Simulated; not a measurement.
# TlHg, PBE: a self-consistent calculation at fixed positions

Program: an electronic-structure code (development build), plane waves with its own PAW datasets. The cell is a known structure type with other elements put in, at an estimated volume. It was generated, and needn't be a real material.

## Input

Lengths are in Å, energies in eV and positions fractional. Keys for the starting density, mixing and convergence are left out.

```yaml
crystal:
  lattice:
    - [3.703286, 0.0, 0.0]
    - [0.0, 3.703286, 0.0]
    - [0.0, 0.0, 3.703286]
  atoms:
    - { symbol: Tl, position: [0.5, 0.5, 0.5] }
    - { symbol: Hg, position: [0.0, 0.0, 0.0] }
kpoints:
  mp_grid: { grid: [5, 5, 5], shift: [0.0, 0.0, 0.0] }
magnetization:
  spin_polarized: false
scf:
  occupations: { method: gaussian, width: 0.0748 }
  lower_state_search: "off"
hamiltonian:
  pseudopotentials: { kind: paw }
  xc: pbe
basis:
  ecutwfc: 420
```

## Result

- Free energy: -25257.4375 eV per cell, -12628.7188 eV per atom (its zero depends on the PAW datasets)
- Energy extrapolated to zero smearing: -25257.4351 eV per cell
- Valence electrons: 33
- k-points at the start of the run: 10
- Spin: not polarised

Electrons near each atom are the smooth valence density's integral over a sphere (radii in Å: Tl 1.40, Hg 1.40). The spheres may overlap, only waves up to 11 Å⁻¹ are summed, and the values aren't ionic charges.

| Atom | Electrons |
|---|---|
| Tl 1 | 11.26 |
| Hg 2 | 18.58 |

Long-wave Fourier components of the smooth valence density, as its integral over the cell times exp(-iG·r), in electrons:

| h k l | d, Å | Re | Im |
|---|---|---|---|
| 0 0 1 | 3.703 | 6.14 | 0.00 |
| 0 1 0 | 3.703 | 6.14 | 0.00 |
| 1 0 0 | 3.703 | 6.14 | 0.00 |
| 0 1 1 | 2.619 | 16.9 | 0.00 |
| 0 1 -1 | 2.619 | 16.9 | 0.00 |
| 1 0 1 | 2.619 | 16.9 | 0.00 |
| 1 0 -1 | 2.619 | 16.9 | 0.00 |
| 1 1 0 | 2.619 | 16.9 | 0.00 |
| 1 -1 0 | 2.619 | 16.9 | 0.00 |
| 1 1 1 | 2.138 | 4.27 | 0.00 |
| 1 1 -1 | 2.138 | 4.27 | 0.00 |
| 1 -1 1 | 2.138 | 4.27 | 0.00 |
| 1 -1 -1 | 2.138 | 4.27 | 0.00 |
| 0 0 2 | 1.852 | 10.1 | 0.00 |

This state isn't known to be the ground state.
